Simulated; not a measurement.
# O2Se2Br6, PBE: a self-consistent calculation at fixed positions

Program: an electronic-structure code (development build), plane waves with its own PAW datasets. The cell is a known structure type with other elements put in, at an estimated volume. It was generated, and needn't be a real material.

## Input

Lengths are in Å, energies in eV and positions fractional. Keys for the starting density, mixing and convergence are left out.

```yaml
crystal:
  lattice:
    - [0.0, 3.932757, 0.0]
    - [8.590396, -1.966378, 0.0]
    - [3.807083, 0.0, -8.685144]
  atoms:
    - { symbol: O, position: [0.731, 0.462, 0.579] }
    - { symbol: O, position: [0.269, 0.538, 0.421] }
    - { symbol: Se, position: [0.196, 0.392, 0.6849] }
    - { symbol: Se, position: [0.804, 0.608, 0.3151] }
    - { symbol: Br, position: [0.33, 0.66, 0.7505] }
    - { symbol: Br, position: [0.67, 0.34, 0.2495] }
    - { symbol: Br, position: [0.6169, 0.2338, 0.9341] }
    - { symbol: Br, position: [0.3831, 0.7662, 0.0659] }
    - { symbol: Br, position: [0.0479, 0.0958, 0.6497] }
    - { symbol: Br, position: [0.9521, 0.9042, 0.3503] }
kpoints:
  mp_grid: { grid: [5, 3, 2], shift: [0.5, 0.5, 0.0] }
magnetization:
  spin_polarized: false
scf:
  occupations: { method: gaussian, width: 0.0682 }
  lower_state_search: "off"
hamiltonian:
  pseudopotentials: { kind: paw }
  xc: pbe
basis:
  ecutwfc: 420
```

## Result

- Free energy: -28765.4508 eV per cell, -2876.5451 eV per atom (its zero depends on the PAW datasets)
- Energy extrapolated to zero smearing: -28765.4252 eV per cell
- Valence electrons: 86
- k-points at the start of the run: 16
- Spin: not polarised

Electrons near each atom are the smooth valence density's integral over a sphere (radii in Å: O 0.95, Se 1.40, Br 1.40). The spheres may overlap, only waves up to 11 Å⁻¹ are summed, and the values aren't ionic charges.

| Atom | Electrons |
|---|---|
| O 1 | 5.43 |
| O 2 | 5.43 |
| Se 3 | 14.51 |
| Se 4 | 14.51 |
| Br 5 | 5.86 |
| Br 6 | 5.86 |
| Br 7 | 5.84 |
| Br 8 | 5.84 |
| Br 9 | 5.85 |
| Br 10 | 5.85 |

Long-wave Fourier components of the smooth valence density, as its integral over the cell times exp(-iG·r), in electrons:

| h k l | d, Å | Re | Im |
|---|---|---|---|
| 0 0 1 | 8.685 | -18.0 | 0.00 |
| 0 1 0 | 7.868 | -29.4 | 0.00 |
| 0 1 1 | 7.525 | 32.4 | 0.00 |
| 0 1 -1 | 4.929 | -3.22 | 0.00 |
| 0 1 2 | 4.679 | -0.56 | 0.00 |
| 0 0 2 | 4.343 | -17.4 | 0.00 |
| 0 2 1 | 4.288 | -29.2 | 0.00 |
| 0 2 0 | 3.934 | 5.47 | 0.00 |
| 1 -1 0 | 3.815 | 4.72 | 0.00 |
| 1 0 0 | 3.815 | 4.72 | 0.00 |
| 0 2 2 | 3.762 | 13.6 | 0.00 |
| 1 -1 -1 | 3.626 | 10.6 | 0.00 |
| 1 0 1 | 3.626 | 10.6 | 0.00 |
| 1 0 -1 | 3.374 | -31.2 | 0.00 |

This state isn't known to be the ground state.
